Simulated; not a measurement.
# Nd4Se4Br4, PBE +U: a self-consistent calculation at fixed positions

Program: an electronic-structure code (development build), plane waves with its own PAW datasets. The cell is a known structure type with other elements put in, at an estimated volume. It was generated, and needn't be a real material.

## Input

Lengths are in Å, energies in eV and positions fractional. Keys for the starting density, mixing and convergence are left out.

```yaml
crystal:
  lattice:
    - [4.38417418, 4.38417418, 0.0]
    - [4.38417418, -4.38417418, 0.0]
    - [0.0, 0.0, 8.04902563]
  atoms:
    - { symbol: Nd, position: [0.25, 0.0, 0.15763] }
    - { symbol: Nd, position: [0.75, 0.5, 0.15763] }
    - { symbol: Nd, position: [0.25, 0.5, 0.84237] }
    - { symbol: Nd, position: [0.75, 0.0, 0.84237] }
    - { symbol: Se, position: [0.0, 0.75, 0.0] }
    - { symbol: Se, position: [0.5, 0.25, 0.0] }
    - { symbol: Se, position: [0.0, 0.25, 0.0] }
    - { symbol: Se, position: [0.5, 0.75, 0.0] }
    - { symbol: Br, position: [0.25, 0.0, 0.64087] }
    - { symbol: Br, position: [0.75, 0.5, 0.64087] }
    - { symbol: Br, position: [0.25, 0.5, 0.35913] }
    - { symbol: Br, position: [0.75, 0.0, 0.35913] }
kpoints:
  mp_grid: { grid: [3, 3, 3], shift: [0.5, 0.5, 0.5] }
magnetization:
  spin_polarized: true
scf:
  occupations: { method: cold, width: 0.0411 }
hamiltonian:
  pseudopotentials: { kind: paw }
  xc: pbe
  hubbard:
    projectors: all-electron-ortho-atomic
    sites: [{ species: Nd, l: f, u: 5.65, j: 0.92 }]
basis:
  ecutwfc: 420
```

## Result

- Free energy: -62347.3868 eV per cell, -5195.6156 eV per atom (its zero depends on the PAW datasets)
- Energy extrapolated to zero smearing: -62347.3868 eV per cell
- Valence electrons: 148
- k-points at the start of the run: 14 (the crystal's symmetry wasn't imposed)
- Spin: collinear
- Total spin moment of the cell: about 12.0 μB

Electrons near each atom are the smooth valence density's integral over a sphere (radii in Å: Nd 1.40, Se 1.40, Br 1.40). The spheres may overlap, only waves up to 11 Å⁻¹ are summed, and the values aren't ionic charges. The spin moments are the program's own, from other spheres that don't overlap.

| Atom | Electrons | Spin moment, μB |
|---|---|---|
| Nd 1 | 11.86 | 2.91 |
| Nd 2 | 11.86 | 2.91 |
| Nd 3 | 11.86 | 2.91 |
| Nd 4 | 11.86 | 2.91 |
| Se 5 | 15.75 | -0.01 |
| Se 6 | 15.75 | -0.01 |
| Se 7 | 15.75 | -0.01 |
| Se 8 | 15.75 | -0.01 |
| Br 9 | 6.05 | -0.01 |
| Br 10 | 6.05 | -0.01 |
| Br 11 | 6.05 | -0.01 |
| Br 12 | 6.05 | -0.01 |

Long-wave Fourier components of the smooth valence density, as its integral over the cell times exp(-iG·r), in electrons:

| h k l | d, Å | Re | Im |
|---|---|---|---|
| 0 0 1 | 8.049 | 71.4 | 0.00 |
| 0 0 2 | 4.024 | 34.3 | 0.00 |
| 1 1 1 | 3.850 | -15.2 | 0.00 |
| 1 1 -1 | 3.850 | 15.2 | 0.00 |
| 1 -1 1 | 3.850 | -15.2 | 0.00 |
| 1 -1 -1 | 3.850 | 15.2 | 0.00 |
| 0 2 0 | 3.100 | -5.66 | 0.00 |
| 2 0 0 | 3.100 | 5.66 | 0.00 |
| 1 1 2 | 2.965 | -35.0 | 0.00 |
| 1 1 -2 | 2.965 | 35.0 | 0.00 |
| 1 -1 2 | 2.965 | -35.0 | 0.00 |
| 1 -1 -2 | 2.965 | 35.0 | 0.00 |
| 0 2 1 | 2.893 | -35.9 | 0.00 |
| 0 2 -1 | 2.893 | -35.9 | 0.00 |

This state isn't known to be the ground state. An open f shell has many self-consistent states, and a run often ends in a higher one.
